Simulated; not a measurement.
# O3ZnN, r2SCAN: a self-consistent calculation at fixed positions

Program: an electronic-structure code (development build), plane waves with its own PAW datasets. The cell is a known structure type with other elements put in, at an estimated volume, with no exact symmetry. It was generated, and needn't be a real material.

## Input

Lengths are in Å, energies in eV and positions fractional. Keys for the starting density, mixing and convergence are left out.

```yaml
crystal:
  lattice:
    - [3.4236426, -0.0789579, 0.0371192]
    - [-0.0789579, 3.61794647, -0.08748597]
    - [0.0371192, -0.08748597, 3.60339561]
  atoms:
    - { symbol: O, position: [0.95753, 0.532179, 0.475875] }
    - { symbol: O, position: [0.536491, 0.013776, 0.485616] }
    - { symbol: O, position: [0.495411, 0.524968, 0.992036] }
    - { symbol: Zn, position: [0.986629, 0.035094, 0.974859] }
    - { symbol: "N", position: [0.539432, 0.482847, 0.502385] }
kpoints:
  mp_grid: { grid: [5, 5, 5], shift: [0.0, 0.0, 0.5] }
magnetization:
  spin_polarized: false
scf:
  occupations: { method: fermi_dirac, width: 0.0812 }
  lower_state_search: "off"
hamiltonian:
  pseudopotentials: { kind: paw }
  xc: r2scan
basis:
  ecutwfc: 500
```

## Result

- Free energy: -5404.9569 eV per cell, -1080.9914 eV per atom (its zero depends on the PAW datasets)
- Energy extrapolated to zero smearing: -5404.9317 eV per cell
- Valence electrons: 35
- k-points at the start of the run: 63
- Spin: not polarised

Electrons near each atom are the smooth valence density's integral over a sphere (radii in Å: O 0.95, Zn 1.40, N 1.02). The spheres may overlap, only waves up to 11 Å⁻¹ are summed, and the values aren't ionic charges.

| Atom | Electrons |
|---|---|
| O 1 | 5.70 |
| O 2 | 5.52 |
| O 3 | 5.49 |
| Zn 4 | 10.68 |
| N 5 | 4.79 |

Long-wave Fourier components of the smooth valence density, as its integral over the cell times exp(-iG·r), in electrons:

| h k l | d, Å | Re | Im |
|---|---|---|---|
| 0 1 0 | 3.612 | 0.74 | -1.03 |
| 0 0 1 | 3.600 | 0.77 | 0.55 |
| 1 0 0 | 3.421 | 0.84 | 3.67 |
| 0 1 -1 | 2.613 | 5.72 | -2.40 |
| 1 -1 0 | 2.540 | 6.12 | 1.01 |
| 1 0 1 | 2.504 | 6.21 | -1.13 |
| 0 1 1 | 2.491 | 6.18 | -0.05 |
| 1 0 -1 | 2.456 | 5.87 | -2.55 |
| 1 1 0 | 2.431 | 6.14 | -0.79 |
| 1 -1 1 | 2.124 | 13.0 | 6.15 |
| 1 1 -1 | 2.032 | 13.1 | -3.73 |
| 1 -1 -1 | 2.030 | 13.5 | 2.19 |
| 1 1 1 | 1.998 | 13.3 | 0.11 |
| 0 2 0 | 1.806 | 14.2 | -4.43 |

This state isn't known to be the ground state.
